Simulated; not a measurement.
# ZnPtC6N6, a composed functional: a self-consistent calculation at fixed positions

Program: an electronic-structure code (development build), plane waves with its own PAW datasets. The cell is strained, with displaced atoms. It was generated, and needn't be a real material.

## Input

Lengths are in Å, energies in eV and positions fractional. Keys for the starting density, mixing and convergence are left out.

```yaml
crystal:
  lattice:
    - [0.0312659, 5.27906154, 5.26345479]
    - [5.21827946, 0.05110388, 5.24361681]
    - [5.27263034, 5.31357444, -0.00324701]
  atoms:
    - { symbol: Zn, position: [0.49614347, 0.50898726, 0.49371638] }
    - { symbol: Pt, position: [0.00347623, 0.00053685, 0.00868695] }
    - { symbol: C, position: [0.18959461, 0.19248592, 0.81022041] }
    - { symbol: C, position: [0.80106042, 0.80539794, 0.19830611] }
    - { symbol: C, position: [0.79533253, 0.20095431, 0.19692713] }
    - { symbol: C, position: [0.1926915, 0.81254787, 0.8005771] }
    - { symbol: C, position: [0.19604015, 0.8189986, 0.17810554] }
    - { symbol: C, position: [0.7969752, 0.19638606, 0.80696128] }
    - { symbol: "N", position: [0.30395004, 0.28975046, 0.69521776] }
    - { symbol: "N", position: [0.70323274, 0.70359065, 0.29084241] }
    - { symbol: "N", position: [0.70744446, 0.29314697, 0.30826365] }
    - { symbol: "N", position: [0.31164615, 0.70913986, 0.69726194] }
    - { symbol: "N", position: [0.31304901, 0.70399228, 0.29162314] }
    - { symbol: "N", position: [0.69805696, 0.30495276, 0.70459064] }
kpoints:
  mp_grid: { grid: [3, 3, 3], shift: [0.0, 0.5, 0.5] }
magnetization:
  spin_polarized: false
scf:
  occupations: { method: gaussian, width: 0.0389 }
  lower_state_search: "off"
hamiltonian:
  pseudopotentials: { kind: paw }
  xc:
    exchange: { pbe: { weight: 1.0, kappa: 0.861, mu: 0.207 } }
    correlation: { pbe: { weight: 1.0, beta: 0.0673 } }
basis:
  ecutwfc: 420
```

## Result

- Free energy: -19614.1140 eV per cell, -1401.0081 eV per atom (its zero depends on the PAW datasets)
- Energy extrapolated to zero smearing: -19614.1140 eV per cell
- Valence electrons: 84
- k-points at the start of the run: 14
- Spin: not polarised

Electrons near each atom are the smooth valence density's integral over a sphere (radii in Å: Zn 1.40, Pt 1.40, C 1.06, N 1.02). The spheres may overlap, only waves up to 11 Å⁻¹ are summed, and the values aren't ionic charges.

| Atom | Electrons |
|---|---|
| Zn 1 | 11.53 |
| Pt 2 | 17.70 |
| C 3 | 4.87 |
| C 4 | 5.09 |
| C 5 | 5.02 |
| C 6 | 4.93 |
| C 7 | 4.56 |
| C 8 | 5.01 |
| N 9 | 5.43 |
| N 10 | 5.62 |
| N 11 | 5.56 |
| N 12 | 5.52 |
| N 13 | 5.20 |
| N 14 | 5.58 |

Long-wave Fourier components of the smooth valence density, as its integral over the cell times exp(-iG·r), in electrons:

| h k l | d, Å | Re | Im |
|---|---|---|---|
| 0 0 1 | 6.100 | 3.77 | -1.28 |
| 1 1 1 | 6.095 | 3.80 | -0.96 |
| 1 0 0 | 6.046 | 2.46 | 0.00 |
| 0 1 0 | 6.016 | 4.45 | 0.36 |
| 1 0 1 | 5.270 | 43.9 | -0.85 |
| 1 1 0 | 5.255 | 43.5 | -2.23 |
| 0 1 1 | 5.229 | 43.5 | -0.39 |
| 1 1 2 | 3.743 | 14.1 | -0.10 |
| 2 1 1 | 3.727 | 14.1 | -1.86 |
| 0 1 -1 | 3.715 | 14.1 | 0.20 |
| 1 0 -1 | 3.715 | 14.1 | 0.11 |
| 1 2 1 | 3.699 | 13.5 | -1.98 |
| 1 -1 0 | 3.682 | 14.1 | 0.05 |
| 2 1 2 | 3.191 | 3.25 | -2.88 |

This state isn't known to be the ground state.
